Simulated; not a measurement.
# PdCl2O2H4, r2SCAN: a self-consistent calculation at fixed positions

Program: an electronic-structure code (development build), plane waves with its own PAW datasets. The cell is a slab in vacuum. It was generated, and needn't be a real material.

## Input

Lengths are in Å, energies in eV and positions fractional. Keys for the starting density, mixing and convergence are left out.

```yaml
crystal:
  lattice:
    - [6.424874, 0.0, 0.0]
    - [-1.2419, 5.724462, 0.0]
    - [0.0, 0.0, 12.599485]
  atoms:
    - { symbol: Pd, position: [0.720583, 0.97519, 0.221393] }
    - { symbol: Cl, position: [0.070537, 0.226758, 0.148235] }
    - { symbol: Cl, position: [0.701317, 0.76323, 0.035576] }
    - { symbol: O, position: [0.207152, 0.744305, 0.030168] }
    - { symbol: O, position: [0.577368, 0.252334, 0.153983] }
    - { symbol: H, position: [0.361711, 0.783824, 0.049547] }
    - { symbol: H, position: [0.150629, 0.595407, 0.063863] }
    - { symbol: H, position: [0.42819, 0.230445, 0.153511] }
    - { symbol: H, position: [0.636318, 0.391123, 0.132744] }
kpoints:
  mp_grid: { grid: [3, 3, 1], shift: [0.5, 0.5, 0.0] }
magnetization:
  spin_polarized: true
scf:
  occupations: { method: fermi_dirac, width: 0.016 }
hamiltonian:
  pseudopotentials: { kind: paw }
  xc: r2scan
basis:
  ecutwfc: 500
```

## Result

- Free energy: -10352.2962 eV per cell, -1150.2551 eV per atom (its zero depends on the PAW datasets)
- Energy extrapolated to zero smearing: -10352.2962 eV per cell
- Valence electrons: 48
- k-points at the start of the run: 5
- Spin: collinear
- Total spin moment of the cell: about 2.0 μB

Electrons near each atom are the smooth valence density's integral over a sphere (radii in Å: Pd 1.40, Cl 1.28, O 0.95, H 0.66). The spheres may overlap, only waves up to 11 Å⁻¹ are summed, and the values aren't ionic charges. The spin moments are the program's own, from other spheres that don't overlap.

| Atom | Electrons | Spin moment, μB |
|---|---|---|
| Pd 1 | 16.73 | 1.02 |
| Cl 2 | 6.12 | 0.21 |
| Cl 3 | 6.06 | 0.27 |
| O 4 | 5.94 | 0.02 |
| O 5 | 6.14 | 0.03 |
| H 6 | 0.98 | 0.00 |
| H 7 | 1.05 | 0.00 |
| H 8 | 1.11 | 0.00 |
| H 9 | 1.35 | 0.00 |

Long-wave Fourier components of the smooth valence density, as its integral over the cell times exp(-iG·r), in electrons:

| h k l | d, Å | Re | Im |
|---|---|---|---|
| 0 0 1 | 12.600 | 26.1 | -32.0 |
| 0 0 2 | 6.300 | -6.96 | -24.1 |
| 1 0 0 | 6.279 | -3.86 | 14.7 |
| 0 1 0 | 5.724 | 15.5 | 2.40 |
| 1 0 1 | 5.620 | 13.9 | 5.39 |
| 1 0 -1 | 5.620 | -16.1 | -1.75 |
| 0 1 1 | 5.212 | -2.31 | -9.49 |
| 0 1 -1 | 5.212 | 7.85 | 20.2 |
| 1 -1 0 | 4.763 | -1.38 | 14.3 |
| 1 -1 1 | 4.455 | 11.7 | 3.09 |
| 1 -1 -1 | 4.455 | -14.3 | 2.57 |
| 1 0 2 | 4.447 | 7.94 | -12.6 |
| 1 0 -2 | 4.447 | -2.18 | -16.6 |
| 0 1 2 | 4.237 | -18.2 | 6.85 |

This state isn't known to be the ground state.
